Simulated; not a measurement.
# Ru2LuSi2, PBE: a self-consistent calculation at fixed positions

Program: an electronic-structure code (development build), plane waves with its own PAW datasets. The cell is a known structure type with other elements put in, then strained and with its atoms displaced. It was generated, and needn't be a real material.

## Input

Lengths are in Å, energies in eV and positions fractional. Keys for the starting density, mixing and convergence are left out.

```yaml
crystal:
  lattice:
    - [-0.014461, 3.969205, -0.141297]
    - [4.01248, -0.014461, -0.037604]
    - [2.042702, 2.141546, -4.908052]
  atoms:
    - { symbol: Ru, position: [0.768661, 0.231324, 0.518571] }
    - { symbol: Ru, position: [0.267513, 0.773953, 0.451434] }
    - { symbol: Lu, position: [0.939045, 0.93095, 0.033851] }
    - { symbol: Si, position: [0.355371, 0.380714, 0.247114] }
    - { symbol: Si, position: [0.646769, 0.625876, 0.739991] }
kpoints:
  mp_grid: { grid: [5, 5, 4], shift: [0.0, 0.0, 0.0] }
magnetization:
  spin_polarized: false
scf:
  occupations: { method: fermi_dirac }
  lower_state_search: "off"
hamiltonian:
  pseudopotentials: { kind: paw }
  xc: pbe
basis:
  ecutwfc: 420
```

## Result

- Free energy: -27764.0342 eV per cell, -5552.8068 eV per atom (its zero depends on the PAW datasets)
- Energy extrapolated to zero smearing: -27763.9912 eV per cell
- Valence electrons: 65
- k-points at the start of the run: 51
- Spin: not polarised

Electrons near each atom are the smooth valence density's integral over a sphere (radii in Å: Ru 1.40, Lu 1.40, Si 1.40). The spheres may overlap, only waves up to 11 Å⁻¹ are summed, and the values aren't ionic charges.

| Atom | Electrons |
|---|---|
| Ru 1 | 15.77 |
| Ru 2 | 15.79 |
| Lu 3 | 23.00 |
| Si 4 | 4.58 |
| Si 5 | 4.23 |

Long-wave Fourier components of the smooth valence density, as its integral over the cell times exp(-iG·r), in electrons:

| h k l | d, Å | Re | Im |
|---|---|---|---|
| 0 0 1 | 4.809 | -4.93 | -6.90 |
| 1 0 1 | 3.757 | 11.2 | 3.30 |
| 0 1 1 | 3.728 | 18.1 | 4.34 |
| 0 1 0 | 3.678 | 17.9 | 8.05 |
| 1 0 0 | 3.577 | 15.5 | 7.07 |
| 1 -1 0 | 2.831 | 0.31 | 0.98 |
| 1 1 1 | 2.808 | -2.78 | 10.1 |
| 1 0 2 | 2.582 | 23.3 | -0.06 |
| 0 1 2 | 2.528 | 11.7 | -0.61 |
| 1 1 2 | 2.494 | 29.3 | 6.69 |
| 0 1 -1 | 2.482 | 7.56 | 9.67 |
| 1 -1 1 | 2.479 | 29.6 | -3.99 |
| 1 0 -1 | 2.412 | 16.1 | 7.60 |
| 0 0 2 | 2.405 | 26.0 | -3.57 |

This state isn't known to be the ground state.
